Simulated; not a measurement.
# HfO2, a composed functional: a self-consistent calculation at fixed positions

Program: an electronic-structure code (development build), plane waves with its own PAW datasets. The cell matches entry 9009016 of the Crystallography Open Database, at 1.048 times its volume per atom.

## Input

Lengths are in Å, energies in eV and positions fractional. Keys for the starting density, mixing and convergence are left out.

```yaml
crystal:
  lattice:
    - [0.0, 2.597444, 2.597444]
    - [2.597444, 0.0, 2.597444]
    - [2.597444, 2.597444, 0.0]
  atoms:
    - { symbol: Hf, position: [0.0, 0.0, 0.0] }
    - { symbol: O, position: [0.25, 0.25, 0.25] }
    - { symbol: O, position: [0.75, 0.75, 0.75] }
kpoints:
  mp_grid: { grid: [6, 6, 6], shift: [0.0, 0.0, 0.0] }
magnetization:
  spin_polarized: false
scf:
  occupations: { method: fermi_dirac }
  lower_state_search: "off"
hamiltonian:
  pseudopotentials: { kind: paw }
  xc: { exchange: { rpbe: 0.28, b88: 0.72 }, correlation: lda }
basis:
  ecutwfc: 420
```

## Result

- Free energy: -16992.8868 eV per cell, -5664.2956 eV per atom (its zero depends on the PAW datasets)
- Energy extrapolated to zero smearing: -16992.8868 eV per cell
- Valence electrons: 38
- k-points at the start of the run: 16
- Spin: not polarised

Electrons near each atom are the smooth valence density's integral over a sphere (radii in Å: Hf 1.40, O 0.95). The spheres may overlap, only waves up to 11 Å⁻¹ are summed, and the values aren't ionic charges.

| Atom | Electrons |
|---|---|
| Hf 1 | 23.88 |
| O 2 | 5.81 |
| O 3 | 5.81 |

Long-wave Fourier components of the smooth valence density, as its integral over the cell times exp(-iG·r), in electrons:

| h k l | d, Å | Re | Im |
|---|---|---|---|
| 0 0 1 | 2.999 | 17.3 | 0.00 |
| 0 1 0 | 2.999 | 17.3 | 0.00 |
| 1 0 0 | 2.999 | 17.3 | 0.00 |
| 1 1 1 | 2.999 | 17.3 | 0.00 |
| 0 1 1 | 2.597 | 7.34 | 0.00 |
| 1 0 1 | 2.597 | 7.34 | 0.00 |
| 1 1 0 | 2.597 | 7.34 | 0.00 |
| 0 1 -1 | 1.837 | 16.4 | 0.00 |
| 1 0 -1 | 1.837 | 16.4 | 0.00 |
| 1 1 2 | 1.837 | 16.4 | 0.00 |
| 1 2 1 | 1.837 | 16.4 | 0.00 |
| 1 -1 0 | 1.837 | 16.4 | 0.00 |
| 2 1 1 | 1.837 | 16.4 | 0.00 |
| 0 1 2 | 1.566 | 8.50 | 0.00 |

This state isn't known to be the ground state.
